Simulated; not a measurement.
# H4Al3Sr2, r2SCAN: a self-consistent calculation at fixed positions

Program: an electronic-structure code (development build), plane waves with its own PAW datasets. The cell is a crystal's, with a point defect. It was generated, and needn't be a real material.

## Input

Lengths are in Å, energies in eV and positions fractional. Keys for the starting density, mixing and convergence are left out.

```yaml
crystal:
  lattice:
    - [6.928629, 3.996395, 0.158327]
    - [-2.231048, 3.860439, -0.092078]
    - [0.130628, -0.035512, 4.615144]
  atoms:
    - { symbol: H, position: [0.16718, 0.510075, 0.096639] }
    - { symbol: H, position: [0.670842, 0.990167, 0.084062] }
    - { symbol: H, position: [0.326934, 0.012643, 0.898918] }
    - { symbol: H, position: [0.830448, 0.504812, 0.900774] }
    - { symbol: Al, position: [0.172332, 0.493711, 0.456996] }
    - { symbol: Al, position: [0.339224, 0.004844, 0.5484] }
    - { symbol: Al, position: [0.840248, 0.496207, 0.54258] }
    - { symbol: Sr, position: [0.005529, 0.014553, 0.009389] }
    - { symbol: Sr, position: [0.48867, 0.488789, 0.004474] }
kpoints:
  mp_grid: { grid: [3, 4, 4], shift: [0.5, 0.0, 0.5] }
magnetization:
  spin_polarized: false
scf:
  occupations: { method: gaussian, width: 0.2841 }
  lower_state_search: "off"
hamiltonian:
  pseudopotentials: { kind: paw }
  xc: r2scan
total_charge: -2
basis:
  ecutwfc: 500
```

## Result

- Free energy: -8785.0380 eV per cell, -976.1153 eV per atom (its zero depends on the PAW datasets)
- Energy extrapolated to zero smearing: -8784.9795 eV per cell
- Valence electrons: 35
- k-points at the start of the run: 24
- Spin: not polarised

Electrons near each atom are the smooth valence density's integral over a sphere (radii in Å: H 0.66, Al 1.40, Sr 1.40). The spheres may overlap, only waves up to 11 Å⁻¹ are summed, and the values aren't ionic charges.

| Atom | Electrons |
|---|---|
| H 1 | 0.71 |
| H 2 | 0.62 |
| H 3 | 0.72 |
| H 4 | 0.70 |
| Al 5 | 2.37 |
| Al 6 | 2.34 |
| Al 7 | 2.17 |
| Sr 8 | 8.13 |
| Sr 9 | 8.11 |

Long-wave Fourier components of the smooth valence density, as its integral over the cell times exp(-iG·r), in electrons:

| h k l | d, Å | Re | Im |
|---|---|---|---|
| 1 0 0 | 7.994 | 1.18 | -2.97 |
| 0 0 1 | 4.609 | 11.7 | -0.11 |
| 0 1 0 | 4.456 | -1.29 | -1.16 |
| 1 0 1 | 4.065 | -0.85 | 0.21 |
| 2 0 0 | 3.997 | 8.61 | 1.46 |
| 1 0 -1 | 3.925 | -0.35 | 0.80 |
| 1 1 0 | 3.893 | 8.29 | -0.70 |
| 1 -1 0 | 3.891 | 8.67 | -0.49 |
| 0 1 -1 | 3.272 | 0.73 | -0.80 |
| 0 1 1 | 3.139 | 0.70 | -0.60 |
| 2 0 1 | 3.082 | 7.00 | -0.76 |
| 1 -1 1 | 3.059 | 10.9 | 0.26 |
| 1 1 -1 | 2.999 | 6.80 | 1.10 |
| 2 1 0 | 2.976 | 0.30 | -1.43 |

This state isn't known to be the ground state.
